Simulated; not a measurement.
# TaC, BLYP: a self-consistent calculation at fixed positions

Program: an electronic-structure code (development build), plane waves with its own PAW datasets. The cell is strained, with displaced atoms. It was generated, and needn't be a real material.

## Input

Lengths are in Å, energies in eV and positions fractional. Keys for the starting density, mixing and convergence are left out.

```yaml
crystal:
  lattice:
    - [-0.078137, 2.197592, 2.189637]
    - [2.221435, -0.062112, 2.173613]
    - [2.206789, 2.166922, -0.047467]
  atoms:
    - { symbol: Ta, position: [0.003437, 0.055453, 0.944556] }
    - { symbol: C, position: [0.456782, 0.480159, 0.557233] }
kpoints:
  mp_grid: { grid: [7, 7, 7], shift: [0.5, 0.0, 0.0] }
magnetization:
  spin_polarized: false
scf:
  occupations: { method: fermi_dirac }
  lower_state_search: "off"
hamiltonian:
  pseudopotentials: { kind: paw }
  xc: blyp
basis:
  ecutwfc: 420
```

## Result

- Free energy: -10208.1585 eV per cell, -5104.0793 eV per atom (its zero depends on the PAW datasets)
- Energy extrapolated to zero smearing: -10208.1477 eV per cell
- Valence electrons: 17
- k-points at the start of the run: 172
- Spin: not polarised

Electrons near each atom are the smooth valence density's integral over a sphere (radii in Å: Ta 1.40, C 1.06). The spheres may overlap, only waves up to 11 Å⁻¹ are summed, and the values aren't ionic charges.

| Atom | Electrons |
|---|---|
| Ta 1 | 11.80 |
| C 2 | 4.24 |

Long-wave Fourier components of the smooth valence density, as its integral over the cell times exp(-iG·r), in electrons:

| h k l | d, Å | Re | Im |
|---|---|---|---|
| 1 0 0 | 2.614 | 3.49 | -0.71 |
| 0 1 0 | 2.590 | 3.05 | -2.16 |
| 0 0 1 | 2.568 | 3.14 | 2.62 |
| 1 1 1 | 2.496 | 3.17 | -0.19 |
| 0 1 1 | 2.251 | 6.00 | -0.39 |
| 1 0 1 | 2.212 | 5.61 | 1.20 |
| 1 1 0 | 2.204 | 5.35 | -0.87 |
| 1 -1 0 | 1.612 | 2.56 | 0.73 |
| 1 0 -1 | 1.598 | 2.30 | -0.26 |
| 0 1 -1 | 1.573 | 1.93 | -0.83 |
| 1 2 1 | 1.553 | 2.17 | -0.49 |
| 2 1 1 | 1.550 | 2.20 | 0.12 |
| 1 1 2 | 1.546 | 2.20 | 0.34 |
| 1 -1 -1 | 1.378 | 0.84 | -0.18 |

This state isn't known to be the ground state.
